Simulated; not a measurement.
# Al2HgS4, r2SCAN: a self-consistent calculation at fixed positions

Program: an electronic-structure code (development build), plane waves with its own PAW datasets. The cell is a known structure type with other elements put in, then strained and with its atoms displaced. It was generated, and needn't be a real material.

## Input

Lengths are in Å, energies in eV and positions fractional. Keys for the starting density, mixing and convergence are left out.

```yaml
crystal:
  lattice:
    - [-0.000923, 5.427058, -0.003957]
    - [5.410121, -0.000923, 0.008107]
    - [2.696972, 2.71679, -5.062561]
  atoms:
    - { symbol: Al, position: [0.747099, 0.244527, 0.497237] }
    - { symbol: Hg, position: [0.992811, 0.998518, 0.010267] }
    - { symbol: S, position: [0.401523, 0.407867, 0.72561] }
    - { symbol: S, position: [0.591298, 0.126992, 0.272476] }
    - { symbol: S, position: [0.874272, 0.867758, 0.727497] }
    - { symbol: S, position: [0.141542, 0.601226, 0.278474] }
    - { symbol: Al, position: [0.489378, 0.4942, 0.004555] }
kpoints:
  mp_grid: { grid: [4, 4, 4], shift: [0.5, 0.0, 0.0] }
magnetization:
  spin_polarized: false
scf:
  occupations: { method: methfessel_paxton, width: 0.0117 }
  lower_state_search: "off"
hamiltonian:
  pseudopotentials: { kind: paw }
  xc: r2scan
basis:
  ecutwfc: 500
```

## Result

- Free energy: -18538.5928 eV per cell, -2648.3704 eV per atom (its zero depends on the PAW datasets)
- Energy extrapolated to zero smearing: -18538.5928 eV per cell
- Valence electrons: 50
- k-points at the start of the run: 32
- Spin: not polarised

Electrons near each atom are the smooth valence density's integral over a sphere (radii in Å: Al 1.40, Hg 1.40, S 1.32). The spheres may overlap, only waves up to 11 Å⁻¹ are summed, and the values aren't ionic charges.

| Atom | Electrons |
|---|---|
| Al 1 | 2.45 |
| Hg 2 | 18.71 |
| S 3 | 5.50 |
| S 4 | 5.54 |
| S 5 | 5.48 |
| S 6 | 5.48 |
| Al 7 | 2.49 |

Long-wave Fourier components of the smooth valence density, as the integral over the cell of the density times exp(-iG·r), in electrons:

| h k l | d, Å | Re | Im |
|---|---|---|---|
| 0 0 1 | 5.065 | 13.8 | -1.09 |
| 1 0 1 | 4.787 | 13.4 | -1.10 |
| 1 0 0 | 4.781 | 13.4 | 1.59 |
| 0 1 0 | 4.778 | 13.7 | -0.98 |
| 0 1 1 | 4.766 | 13.7 | 0.12 |
| 1 -1 0 | 3.832 | 14.8 | 0.68 |
| 1 1 1 | 3.831 | 14.7 | -0.32 |
| 1 -1 1 | 3.061 | 13.8 | 10.4 |
| 1 1 0 | 3.057 | 13.8 | 11.6 |
| 1 1 2 | 3.054 | 13.2 | -11.6 |
| 1 -1 -1 | 3.051 | 13.5 | -9.46 |
| 1 0 2 | 2.869 | 12.8 | -0.53 |
| 0 1 -1 | 2.868 | 12.6 | 1.18 |
| 1 0 -1 | 2.865 | 12.6 | 0.91 |

This state isn't known to be the ground state.
